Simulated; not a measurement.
# Ni3S2Pb2, r2SCAN: a self-consistent calculation at fixed positions

Program: an electronic-structure code (development build), plane waves with its own PAW datasets. The cell is a known structure type with other elements put in, then strained and with its atoms displaced. It was generated, and needn't be a real material.

## Input

Lengths are in Å, energies in eV and positions fractional. Keys for the starting density, mixing and convergence are left out.

```yaml
crystal:
  lattice:
    - [2.701195, 4.744793, 0.033196]
    - [-2.643997, 4.71177, -0.000982]
    - [0.009911, -3.13642, 4.614846]
  atoms:
    - { symbol: Ni, position: [0.019238, 0.058984, 0.535385] }
    - { symbol: Ni, position: [0.506152, 0.020911, 0.468069] }
    - { symbol: Ni, position: [0.920904, 0.571894, 0.512551] }
    - { symbol: S, position: [0.267438, 0.309746, 0.888922] }
    - { symbol: S, position: [0.694532, 0.751534, 0.19975] }
    - { symbol: Pb, position: [0.47975, 0.489714, 0.449012] }
    - { symbol: Pb, position: [0.054958, 0.934168, 0.008835] }
kpoints:
  mp_grid: { grid: [4, 4, 4], shift: [0.0, 0.5, 0.0] }
magnetization:
  spin_polarized: false
scf:
  occupations: { method: fermi_dirac }
  lower_state_search: "off"
hamiltonian:
  pseudopotentials: { kind: paw }
  xc: r2scan
basis:
  ecutwfc: 500
```

## Result

- Free energy: -43188.7373 eV per cell, -6169.8196 eV per atom (its zero depends on the PAW datasets)
- Energy extrapolated to zero smearing: -43188.6847 eV per cell
- Valence electrons: 94
- k-points at the start of the run: 32
- Spin: not polarised

Electrons near each atom are the smooth valence density's integral over a sphere (radii in Å: Ni 1.38, S 1.32, Pb 1.40). The spheres may overlap, only waves up to 11 Å⁻¹ are summed, and the values aren't ionic charges.

| Atom | Electrons |
|---|---|
| Ni 1 | 17.98 |
| Ni 2 | 18.54 |
| Ni 3 | 18.29 |
| S 4 | 5.57 |
| S 5 | 6.36 |
| Pb 6 | 12.22 |
| Pb 7 | 12.11 |

Long-wave Fourier components of the smooth valence density, as its integral over the cell times exp(-iG·r), in electrons:

| h k l | d, Å | Re | Im |
|---|---|---|---|
| 0 0 1 | 4.625 | -41.8 | -3.58 |
| 1 1 -1 | 4.466 | 13.6 | 2.68 |
| 1 0 0 | 4.452 | 11.3 | 1.30 |
| 0 1 0 | 4.381 | 13.7 | 2.79 |
| 1 1 0 | 3.919 | -4.90 | -2.40 |
| 0 1 -1 | 3.864 | -4.48 | 2.89 |
| 1 0 -1 | 3.853 | -1.23 | -20.4 |
| 1 0 1 | 2.806 | 4.30 | 1.00 |
| 1 1 -2 | 2.788 | 5.10 | 3.73 |
| 0 1 1 | 2.766 | 2.92 | 3.16 |
| 2 1 -1 | 2.729 | 4.00 | 17.7 |
| 1 2 -1 | 2.701 | 5.36 | 8.78 |
| 1 -1 0 | 2.672 | 7.47 | -11.3 |
| 1 1 1 | 2.400 | 13.0 | 6.26 |

This state isn't known to be the ground state.
